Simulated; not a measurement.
# IrO6MgSr2, RPBE +U: a self-consistent calculation at fixed positions

Program: an electronic-structure code (development build), plane waves with its own PAW datasets. The cell is a known structure type with other elements put in, at an estimated volume. It was generated, and needn't be a real material.

## Input

Lengths are in Å, energies in eV and positions fractional. Keys for the starting density, mixing and convergence are left out.

```yaml
crystal:
  lattice:
    - [0.0, 5.493029, 0.0]
    - [5.493029, 0.0, 0.0]
    - [2.746514, 2.746514, -3.906293]
  atoms:
    - { symbol: Ir, position: [0.0, 0.0, 0.0], spin: 1.0 }
    - { symbol: O, position: [0.2466, 0.2466, 0.0] }
    - { symbol: O, position: [0.2466, 0.7534, 0.0] }
    - { symbol: O, position: [0.7534, 0.7534, 0.0] }
    - { symbol: O, position: [0.7534, 0.2466, 0.0] }
    - { symbol: Mg, position: [0.5, 0.5, 0.0] }
    - { symbol: O, position: [0.2471, 0.2471, 0.5058] }
    - { symbol: O, position: [0.7529, 0.7529, 0.4942] }
    - { symbol: Sr, position: [0.75, 0.25, 0.5] }
    - { symbol: Sr, position: [0.25, 0.75, 0.5] }
kpoints:
  mp_grid: { grid: [4, 4, 5], shift: [0.0, 0.0, 0.0] }
magnetization:
  spin_polarized: true
scf:
  occupations: { method: tetrahedron }
hamiltonian:
  pseudopotentials: { kind: paw }
  xc: rpbe
  hubbard:
    projectors: all-electron-ortho-atomic
    sites: [{ species: Ir, l: d, u_eff: 3.86 }]
    double_counting: amf
basis:
  ecutwfc: 420
```

## Result

- Free energy: -24398.0145 eV per cell, -2439.8014 eV per atom (its zero depends on the PAW datasets)
- Valence electrons: 83
- k-points at the start of the run: 42 (the crystal's symmetry wasn't imposed)
- Spin: collinear
- Total spin moment of the cell: about 1.0 μB

Electrons near each atom are the smooth valence density's integral over a sphere (radii in Å: Ir 1.40, O 0.95, Mg 1.40, Sr 1.40). The spheres may overlap, only waves up to 11 Å⁻¹ are summed, and the values aren't ionic charges. The spin moments are the program's own, from other spheres that don't overlap.

| Atom | Electrons | Spin moment, μB |
|---|---|---|
| Ir 1 | 16.99 | 0.31 |
| O 2 | 5.76 | 0.07 |
| O 3 | 5.76 | 0.07 |
| O 4 | 5.76 | 0.07 |
| O 5 | 5.76 | 0.07 |
| Mg 6 | 10.35 | 0.00 |
| O 7 | 5.75 | 0.08 |
| O 8 | 5.75 | 0.08 |
| Sr 9 | 8.06 | 0.00 |
| Sr 10 | 8.06 | 0.00 |

Eigenvalues of the Hubbard occupation matrices (spin up; spin down):

- Ir 1 5d: 0.49 0.49 0.55 0.98 0.99; 0.50 0.50 0.57 0.57 0.97

Long-wave Fourier components of the smooth valence density, as its integral over the cell times exp(-iG·r), in electrons:

| h k l | d, Å | Re | Im |
|---|---|---|---|
| 0 1 0 | 4.494 | 5.18 | 0.00 |
| 1 0 0 | 4.494 | 5.18 | 0.00 |
| 0 1 1 | 4.494 | 5.18 | 0.00 |
| 1 0 1 | 4.494 | 5.18 | 0.00 |
| 0 0 1 | 3.906 | 17.9 | 0.00 |
| 1 -1 0 | 3.884 | 17.9 | 0.00 |
| 1 1 1 | 3.884 | 17.9 | 0.00 |
| 1 1 0 | 2.754 | 15.5 | 0.00 |
| 1 -1 1 | 2.754 | 15.5 | 0.00 |
| 1 -1 -1 | 2.754 | 15.5 | 0.00 |
| 1 1 2 | 2.754 | 15.5 | 0.00 |
| 0 2 1 | 2.747 | 15.4 | 0.00 |
| 2 0 1 | 2.747 | 15.4 | 0.00 |
| 0 1 -1 | 2.353 | 0.90 | 0.00 |

This state isn't known to be the ground state.
